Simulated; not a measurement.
# Ba2CaMoN6, a composed functional: a self-consistent calculation at fixed positions

Program: an electronic-structure code (development build), plane waves with its own PAW datasets. The cell is a known structure type with other elements put in, then strained and with its atoms displaced. It was generated, and needn't be a real material.

## Input

Lengths are in Å, energies in eV and positions fractional. Keys for the starting density, mixing and convergence are left out.

```yaml
crystal:
  lattice:
    - [-0.028826, 4.173908, 4.139299]
    - [4.239, -0.043145, 4.153618]
    - [4.274455, 4.223682, -0.078599]
  atoms:
    - { symbol: Ba, position: [0.267628, 0.268343, 0.246384] }
    - { symbol: Ba, position: [0.750086, 0.748421, 0.77484] }
    - { symbol: Ca, position: [0.977723, 0.017123, 0.997053] }
    - { symbol: Mo, position: [0.53646, 0.475629, 0.500287] }
    - { symbol: "N", position: [0.722137, 0.266064, 0.270626] }
    - { symbol: "N", position: [0.28146, 0.713452, 0.275206] }
    - { symbol: "N", position: [0.254656, 0.78271, 0.669783] }
    - { symbol: "N", position: [0.687137, 0.266859, 0.743587] }
    - { symbol: "N", position: [0.289308, 0.275581, 0.694355] }
    - { symbol: "N", position: [0.757365, 0.700542, 0.279473] }
kpoints:
  mp_grid: { grid: [4, 4, 4], shift: [0.0, 0.0, 0.0] }
magnetization:
  spin_polarized: false
scf:
  occupations: { method: tetrahedron }
  lower_state_search: "off"
hamiltonian:
  pseudopotentials: { kind: paw }
  xc: { exchange: { slater: 0.16, rpbe: 0.84 }, correlation: lyp }
basis:
  ecutwfc: 420
```

## Result

- Free energy: -20871.5132 eV per cell, -2087.1513 eV per atom (its zero depends on the PAW datasets)
- Valence electrons: 74
- k-points at the start of the run: 36
- Spin: not polarised

Electrons near each atom are the smooth valence density's integral over a sphere (radii in Å: Ba 1.40, Ca 1.40, Mo 1.40, N 1.02). The spheres may overlap, only waves up to 11 Å⁻¹ are summed, and the values aren't ionic charges.

| Atom | Electrons |
|---|---|
| Ba 1 | 7.44 |
| Ba 2 | 7.41 |
| Ca 3 | 8.88 |
| Mo 4 | 14.53 |
| N 5 | 4.83 |
| N 6 | 4.61 |
| N 7 | 4.61 |
| N 8 | 5.10 |
| N 9 | 4.76 |
| N 10 | 4.82 |

Long-wave Fourier components of the smooth valence density, as its integral over the cell times exp(-iG·r), in electrons:

| h k l | d, Å | Re | Im |
|---|---|---|---|
| 0 0 1 | 4.942 | -7.82 | -0.60 |
| 0 1 0 | 4.888 | -6.76 | -2.81 |
| 1 0 0 | 4.864 | -7.79 | 3.47 |
| 1 1 1 | 4.820 | -6.58 | 0.89 |
| 0 1 1 | 4.271 | 14.5 | 3.29 |
| 1 0 1 | 4.220 | 14.2 | 1.48 |
| 1 1 0 | 4.185 | 14.7 | 1.92 |
| 1 0 -1 | 3.012 | 14.0 | 2.30 |
| 0 1 -1 | 3.005 | 13.4 | -2.33 |
| 1 1 2 | 3.004 | 14.3 | -3.34 |
| 1 -1 0 | 3.000 | 13.4 | -4.81 |
| 1 2 1 | 2.966 | 13.2 | -0.40 |
| 2 1 1 | 2.939 | 13.4 | -1.82 |
| 0 1 2 | 2.585 | -0.66 | -0.90 |

This state isn't known to be the ground state.
